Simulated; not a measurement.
# Ir4Sm2, r2SCAN: a self-consistent calculation at fixed positions

Program: an electronic-structure code (development build), plane waves with its own PAW datasets. The cell is a known structure type with other elements put in, then strained and with its atoms displaced. It was generated, and needn't be a real material.

## Input

Lengths are in Å, energies in eV and positions fractional. Keys for the starting density, mixing and convergence are left out.

```yaml
crystal:
  lattice:
    - [-0.048419, 3.676246, 3.677703]
    - [3.745877, -0.050513, 3.679797]
    - [3.714628, 3.647091, -0.019264]
  atoms:
    - { symbol: Ir, position: [0.614331, 0.636782, 0.616425] }
    - { symbol: Ir, position: [0.124985, 0.607504, 0.637577] }
    - { symbol: Ir, position: [0.608292, 0.652222, 0.093166] }
    - { symbol: Ir, position: [0.627195, 0.10143, 0.64163] }
    - { symbol: Sm, position: [0.023256, 0.963137, 0.997496] }
    - { symbol: Sm, position: [0.229349, 0.264645, 0.251583] }
kpoints:
  mp_grid: { grid: [4, 4, 4], shift: [0.0, 0.0, 0.0] }
magnetization:
  spin_polarized: false
scf:
  occupations: { method: gaussian, width: 0.039 }
  lower_state_search: standard
hamiltonian:
  pseudopotentials: { kind: paw }
  xc: r2scan
basis:
  ecutwfc: 500
```

## Result

- Free energy: -64304.5971 eV per cell, -10717.4329 eV per atom (its zero depends on the PAW datasets)
- Energy extrapolated to zero smearing: -64304.5918 eV per cell
- Valence electrons: 100
- k-points at the start of the run: 36
- Spin: not polarised

Electrons near each atom are the smooth valence density's integral over a sphere (radii in Å: Ir 1.40, Sm 1.40). The spheres may overlap, only waves up to 11 Å⁻¹ are summed, and the values aren't ionic charges.

| Atom | Electrons |
|---|---|
| Ir 1 | 16.38 |
| Ir 2 | 16.34 |
| Ir 3 | 16.46 |
| Ir 4 | 16.41 |
| Sm 5 | 13.96 |
| Sm 6 | 13.91 |

Long-wave Fourier components of the smooth valence density, as its integral over the cell times exp(-iG·r), in electrons:

| h k l | d, Å | Re | Im |
|---|---|---|---|
| 0 1 0 | 4.315 | -5.54 | 12.1 |
| 1 0 0 | 4.312 | -6.88 | 3.76 |
| 0 0 1 | 4.268 | -4.07 | 10.1 |
| 1 1 1 | 4.238 | -5.77 | -6.94 |
| 0 1 1 | 3.754 | -1.01 | 3.65 |
| 1 1 0 | 3.688 | -3.78 | 0.36 |
| 1 0 1 | 3.686 | -2.60 | -3.02 |
| 1 -1 0 | 2.659 | 14.1 | 4.89 |
| 1 0 -1 | 2.637 | 14.7 | 0.87 |
| 1 2 1 | 2.625 | 14.4 | 1.55 |
| 0 1 -1 | 2.615 | 15.2 | 2.48 |
| 1 1 2 | 2.602 | 15.1 | -3.75 |
| 2 1 1 | 2.600 | 14.3 | 1.75 |
| 1 -1 -1 | 2.271 | 14.8 | 13.1 |

This state isn't known to be the ground state.
